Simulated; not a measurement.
# O2Na5NiS, PBE: a self-consistent calculation at fixed positions

Program: an electronic-structure code (development build), plane waves with its own PAW datasets. The cell is a crystal's, with a point defect. It was generated, and needn't be a real material.

## Input

Lengths are in Å, energies in eV and positions fractional. Keys for the starting density, mixing and convergence are left out.

```yaml
crystal:
  lattice:
    - [4.662073, 0.016544, 0.05658]
    - [0.016544, 4.418524, 0.050538]
    - [0.101868, 0.090989, 8.36627]
  atoms:
    - { symbol: O, position: [0.0069, 0.016477, 0.219908] }
    - { symbol: O, position: [0.990373, 0.987665, 0.787807] }
    - { symbol: Na, position: [0.540894, 0.980793, 0.25209] }
    - { symbol: Na, position: [0.011981, 0.516713, 0.259079] }
    - { symbol: Na, position: [0.502249, 0.000986, 0.74937] }
    - { symbol: Na, position: [0.990869, 0.490084, 0.725512] }
    - { symbol: Ni, position: [0.020589, 0.987385, 0.99931] }
    - { symbol: Na, position: [0.979127, 0.984708, 0.49984] }
    - { symbol: S, position: [0.481113, 0.492798, 0.513131] }
kpoints:
  mp_grid: { grid: [4, 4, 2], shift: [0.0, 0.0, 0.5] }
magnetization:
  spin_polarized: false
scf:
  occupations: { method: fermi_dirac }
  lower_state_search: "off"
hamiltonian:
  pseudopotentials: { kind: paw }
  xc: pbe
basis:
  ecutwfc: 420
```

## Result

- Free energy: -15313.0384 eV per cell, -1701.4487 eV per atom (its zero depends on the PAW datasets)
- Energy extrapolated to zero smearing: -15312.9241 eV per cell
- Valence electrons: 81
- k-points at the start of the run: 16
- Spin: not polarised

Electrons near each atom are the smooth valence density's integral over a sphere (radii in Å: O 0.95, Na 1.40, Ni 1.38, S 1.32). The spheres may overlap, only waves up to 11 Å⁻¹ are summed, and the values aren't ionic charges.

| Atom | Electrons |
|---|---|
| O 1 | 5.64 |
| O 2 | 5.65 |
| Na 3 | 8.37 |
| Na 4 | 8.43 |
| Na 5 | 8.36 |
| Na 6 | 8.43 |
| Ni 7 | 18.03 |
| Na 8 | 8.32 |
| S 9 | 5.25 |

Long-wave Fourier components of the smooth valence density, as its integral over the cell times exp(-iG·r), in electrons:

| h k l | d, Å | Re | Im |
|---|---|---|---|
| 0 0 1 | 8.363 | 3.81 | 0.39 |
| 1 0 0 | 4.661 | 30.1 | 0.41 |
| 0 1 0 | 4.418 | 29.6 | 2.81 |
| 0 0 2 | 4.181 | -12.2 | -1.33 |
| 1 0 1 | 4.114 | 13.1 | -3.16 |
| 1 0 -1 | 4.030 | 12.3 | -1.81 |
| 0 1 1 | 3.942 | 16.5 | 0.46 |
| 0 1 -1 | 3.871 | 13.9 | 0.91 |
| 1 1 0 | 3.217 | 5.77 | 2.78 |
| 1 -1 0 | 3.195 | 5.97 | 0.19 |
| 1 0 2 | 3.151 | 9.03 | -3.39 |
| 1 0 -2 | 3.076 | 9.29 | -2.55 |
| 0 1 2 | 3.071 | 8.18 | 3.07 |
| 1 1 1 | 3.036 | 9.22 | -2.38 |

This state isn't known to be the ground state.
